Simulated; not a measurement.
# Nb2Br10, LDA: a self-consistent calculation at fixed positions

Program: an electronic-structure code (development build), plane waves with its own PAW datasets. The cell is strained, with displaced atoms. It was generated, and needn't be a real material.

## Input

Lengths are in Å, energies in eV and positions fractional. Keys for the starting density, mixing and convergence are left out.

```yaml
crystal:
  lattice:
    - [6.229089, -0.028992, 0.022549]
    - [-3.016832, 6.133108, -0.043555]
    - [-0.096622, -3.46001, 8.712769]
  atoms:
    - { symbol: Nb, position: [0.890998, 0.77338, 0.274099] }
    - { symbol: Nb, position: [0.100604, 0.216465, 0.717292] }
    - { symbol: Br, position: [0.25594, 0.196651, 0.453592] }
    - { symbol: Br, position: [0.749022, 0.810235, 0.548869] }
    - { symbol: Br, position: [0.12112, 0.622716, 0.350044] }
    - { symbol: Br, position: [0.875361, 0.379454, 0.646228] }
    - { symbol: Br, position: [0.694816, 0.993828, 0.249412] }
    - { symbol: Br, position: [0.3114, 0.00179, 0.746094] }
    - { symbol: Br, position: [0.548623, 0.4168, 0.164253] }
    - { symbol: Br, position: [0.451364, 0.584196, 0.834015] }
    - { symbol: Br, position: [0.080646, 0.8119, 0.06532] }
    - { symbol: Br, position: [0.916877, 0.180214, 0.936309] }
kpoints:
  mp_grid: { grid: [4, 3, 2], shift: [0.5, 0.5, 0.5] }
magnetization:
  spin_polarized: false
scf:
  occupations: { method: cold, width: 0.185 }
  lower_state_search: "off"
hamiltonian:
  pseudopotentials: { kind: paw }
  xc: lda
basis:
  ecutwfc: 420
```

## Result

- Free energy: -35833.2414 eV per cell, -2986.1035 eV per atom (its zero depends on the PAW datasets)
- Energy extrapolated to zero smearing: -35833.2414 eV per cell
- Valence electrons: 96
- k-points at the start of the run: 12
- Spin: not polarised

Electrons near each atom are the smooth valence density's integral over a sphere (radii in Å: Nb 1.40, Br 1.40). The spheres may overlap, only waves up to 11 Å⁻¹ are summed, and the values aren't ionic charges.

| Atom | Electrons |
|---|---|
| Nb 1 | 11.70 |
| Nb 2 | 11.56 |
| Br 3 | 6.13 |
| Br 4 | 6.15 |
| Br 5 | 6.17 |
| Br 6 | 6.14 |
| Br 7 | 6.13 |
| Br 8 | 6.11 |
| Br 9 | 6.18 |
| Br 10 | 6.13 |
| Br 11 | 6.15 |
| Br 12 | 6.11 |

Long-wave Fourier components of the smooth valence density, as its integral over the cell times exp(-iG·r), in electrons:

| h k l | d, Å | Re | Im |
|---|---|---|---|
| 0 0 1 | 8.694 | -5.93 | -0.11 |
| 0 1 -1 | 5.860 | -23.5 | -0.06 |
| 0 1 0 | 5.675 | 5.51 | 0.38 |
| 1 0 0 | 5.484 | 19.0 | 0.66 |
| 1 -1 0 | 5.438 | 16.9 | -0.05 |
| 1 0 -1 | 5.073 | -17.1 | 0.52 |
| 1 -1 1 | 5.031 | -17.7 | -0.22 |
| 0 0 2 | 4.347 | -19.4 | -1.44 |
| 0 1 -2 | 4.318 | 3.99 | -0.44 |
| 1 0 1 | 4.299 | 8.95 | 0.24 |
| 1 -1 -1 | 4.280 | 10.9 | 0.01 |
| 0 1 1 | 4.102 | 18.6 | 1.29 |
| 1 0 -2 | 3.755 | -8.12 | 0.31 |
| 1 -1 2 | 3.736 | -8.99 | -0.26 |

This state isn't known to be the ground state.
